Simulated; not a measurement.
# CBr4, PBEsol: a self-consistent calculation at fixed positions

Program: an electronic-structure code (development build), plane waves with its own PAW datasets. The system is an isolated atom, molecule or cluster in a periodic box.

## Input

Lengths are in Å, energies in eV and positions fractional. Keys for the starting density, mixing and convergence are left out.

```yaml
crystal:
  lattice:
    - [10.528375, 0.0, 0.0]
    - [0.0, 10.371299, 0.0]
    - [0.0, 0.0, 10.514106]
  atoms:
    - { symbol: C, position: [0.531562688, 0.545974168, 0.508387935] }
    - { symbol: Br, position: [0.564512165, 0.642113377, 0.353025649] }
    - { symbol: Br, position: [0.551856821, 0.357886623, 0.480953743] }
    - { symbol: Br, position: [0.352547198, 0.574751883, 0.560913156] }
    - { symbol: Br, position: [0.647452802, 0.602642624, 0.646974351] }
kpoints:
  mp_grid: { grid: [1, 1, 1], shift: [0.0, 0.0, 0.0] }
magnetization:
  spin_polarized: false
scf:
  occupations: { method: gaussian, width: 0.0473 }
  lower_state_search: "off"
hamiltonian:
  pseudopotentials: { kind: paw }
  xc: pbesol
basis:
  ecutwfc: 420
```

## Result

- Free energy: -11191.1778 eV per cell, -2238.2356 eV per atom (its zero depends on the PAW datasets)
- Energy extrapolated to zero smearing: -11191.1778 eV per cell
- Valence electrons: 32
- k-points at the start of the run: 1
- Spin: not polarised

Electrons near each atom are the smooth valence density's integral over a sphere (radii in Å: C 1.06, Br 1.40). The spheres may overlap, only waves up to 11 Å⁻¹ are summed, and the values aren't ionic charges.

| Atom | Electrons |
|---|---|
| C 1 | 3.72 |
| Br 2 | 6.14 |
| Br 3 | 6.10 |
| Br 4 | 6.10 |
| Br 5 | 6.10 |

Long-wave Fourier components of the smooth valence density, as its integral over the cell times exp(-iG·r), in electrons:

| h k l | d, Å | Re | Im |
|---|---|---|---|
| 1 0 0 | 10.528 | -23.6 | 5.34 |
| 0 0 1 | 10.514 | -24.1 | 1.85 |
| 0 1 0 | 10.371 | -22.7 | 7.84 |
| 1 0 1 | 7.440 | 18.1 | -1.92 |
| 1 0 -1 | 7.440 | 18.0 | -3.11 |
| 1 1 0 | 7.388 | 15.3 | -7.60 |
| 1 -1 0 | 7.388 | 17.7 | 1.74 |
| 0 1 1 | 7.384 | 16.5 | -6.44 |
| 0 1 -1 | 7.384 | 18.1 | -1.42 |
| 1 1 1 | 6.045 | -13.4 | 3.28 |
| 1 1 -1 | 6.045 | -12.9 | 2.72 |
| 1 -1 1 | 6.045 | -11.8 | -0.19 |
| 1 -1 -1 | 6.045 | -13.0 | -1.53 |
| 2 0 0 | 5.264 | 7.70 | -7.97 |

This state isn't known to be the ground state.
